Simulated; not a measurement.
# NiCl2, PBE: a self-consistent calculation at fixed positions

Program: an electronic-structure code (development build), plane waves with its own PAW datasets. The cell is strained, with displaced atoms. It was generated, and needn't be a real material.

## Input

Lengths are in Å, energies in eV and positions fractional. Keys for the starting density, mixing and convergence are left out.

```yaml
crystal:
  lattice:
    - [3.562419, -0.032622, 0.043641]
    - [-1.809461, 2.961817, 0.023933]
    - [0.090009, -1.877504, 5.431303]
  atoms:
    - { symbol: Ni, position: [0.004261, 0.032715, 0.013825] }
    - { symbol: Cl, position: [0.230922, 0.509467, 0.758291] }
    - { symbol: Cl, position: [0.758287, 0.504222, 0.264487] }
kpoints:
  mp_grid: { grid: [6, 6, 4], shift: [0.0, 0.0, 0.0] }
magnetization:
  spin_polarized: false
scf:
  occupations: { method: fermi_dirac }
  lower_state_search: "off"
hamiltonian:
  pseudopotentials: { kind: paw }
  xc: pbe
basis:
  ecutwfc: 420
```

## Result

- Free energy: -7999.8463 eV per cell, -2666.6154 eV per atom (its zero depends on the PAW datasets)
- Energy extrapolated to zero smearing: -7999.7463 eV per cell
- Valence electrons: 32
- k-points at the start of the run: 76
- Spin: not polarised

Electrons near each atom are the smooth valence density's integral over a sphere (radii in Å: Ni 1.38, Cl 1.28). The spheres may overlap, only waves up to 11 Å⁻¹ are summed, and the values aren't ionic charges.

| Atom | Electrons |
|---|---|
| Ni 1 | 17.33 |
| Cl 2 | 6.19 |
| Cl 3 | 6.20 |

Long-wave Fourier components of the smooth valence density, as its integral over the cell times exp(-iG·r), in electrons:

| h k l | d, Å | Re | Im |
|---|---|---|---|
| 0 0 1 | 5.458 | 16.0 | -1.39 |
| 1 -1 0 | 3.018 | 12.6 | 2.36 |
| 1 0 0 | 2.992 | 14.1 | -0.34 |
| 1 -1 1 | 2.883 | 6.69 | 1.19 |
| 0 1 -1 | 2.882 | 13.4 | -1.57 |
| 1 0 -1 | 2.800 | 6.86 | 0.13 |
| 0 1 0 | 2.799 | 6.56 | -2.42 |
| 0 0 2 | 2.729 | 6.81 | -1.38 |
| 1 0 1 | 2.476 | 17.0 | -1.57 |
| 1 -1 -1 | 2.451 | 16.5 | 3.91 |
| 0 1 -2 | 2.355 | 16.2 | 0.06 |
| 1 -1 2 | 2.248 | 12.0 | 0.03 |
| 0 1 1 | 2.225 | 10.9 | -3.29 |
| 1 0 -2 | 2.180 | 10.9 | 1.60 |

This state isn't known to be the ground state.
